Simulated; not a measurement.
# La2Si4Al2, a composed functional: a self-consistent calculation at fixed positions

Program: an electronic-structure code (development build), plane waves with its own PAW datasets. The cell matches entry 7222181 of the Crystallography Open Database, at 1.036 times its volume per atom.

## Input

Lengths are in Å, energies in eV and positions fractional. Keys for the starting density, mixing and convergence are left out.

```yaml
crystal:
  lattice:
    - [2.122571, 3.676398, 0.0]
    - [-2.122571, 3.676398, 0.0]
    - [0.0, 0.0, 11.570945]
  atoms:
    - { symbol: La, position: [0.0, 0.0, 0.1867] }
    - { symbol: La, position: [0.0, 0.0, 0.8133] }
    - { symbol: Si, position: [0.3333, 0.3334, 0.9935] }
    - { symbol: Si, position: [0.6667, 0.6666, 0.0065] }
    - { symbol: Si, position: [0.3333, 0.3334, 0.3593] }
    - { symbol: Si, position: [0.6667, 0.6666, 0.6407] }
    - { symbol: Al, position: [0.3333, 0.3334, 0.583] }
    - { symbol: Al, position: [0.6667, 0.6666, 0.417] }
kpoints:
  mp_grid: { grid: [3, 3, 1], shift: [0, 0, 0] }
magnetization:
  spin_polarized: false
scf:
  occupations: { method: fermi_dirac, width: 0.0133 }
hamiltonian:
  pseudopotentials: { kind: paw }
  xc: { preset: r2scan0, exx: 0.147 }
basis:
  ecutwfc: 500
```

## Result

The hybrid ran on the mesh above. Its free energy and density were then corrected to a 5×5×2 mesh, by adding the change that an r2SCAN run showed between the two meshes.

- Free energy: -16170.1051 eV per cell, -2021.2631 eV per atom (its zero depends on the PAW datasets)
- Valence electrons: 44
- k-points at the start of the run: 4
- Spin: not polarised

Electrons near each atom are the smooth valence density's integral over a sphere (radii in Å: La 1.40, Si 1.40, Al 1.40). The spheres may overlap, only waves up to 11 Å⁻¹ are summed, and the values aren't ionic charges.

| Atom | Electrons |
|---|---|
| La 1 | 8.16 |
| La 2 | 8.16 |
| Si 3 | 3.40 |
| Si 4 | 3.40 |
| Si 5 | 3.45 |
| Si 6 | 3.45 |
| Al 7 | 2.08 |
| Al 8 | 2.08 |

Long-wave Fourier components of the smooth valence density, as its integral over the cell times exp(-iG·r), in electrons:

| h k l | d, Å | Re | Im |
|---|---|---|---|
| 0 0 1 | 11.571 | 5.87 | 0.00 |
| 0 0 2 | 5.785 | -4.71 | 0.00 |
| 0 0 3 | 3.857 | -3.52 | 0.00 |
| 0 1 0 | 3.676 | 6.17 | 0.00 |
| 1 0 0 | 3.676 | 6.18 | 0.00 |
| 1 1 0 | 3.676 | 6.18 | 0.00 |
| 0 1 1 | 3.504 | 2.71 | 0.00 |
| 0 1 -1 | 3.504 | 5.41 | 0.00 |
| 1 0 1 | 3.504 | 2.70 | 0.00 |
| 1 0 -1 | 3.504 | 5.41 | 0.00 |
| 1 1 1 | 3.504 | 5.41 | 0.00 |
| 1 1 -1 | 3.504 | 2.70 | 0.00 |
| 0 1 2 | 3.103 | -5.54 | 0.00 |
| 0 1 -2 | 3.103 | -8.46 | 0.00 |

This state isn't known to be the ground state.
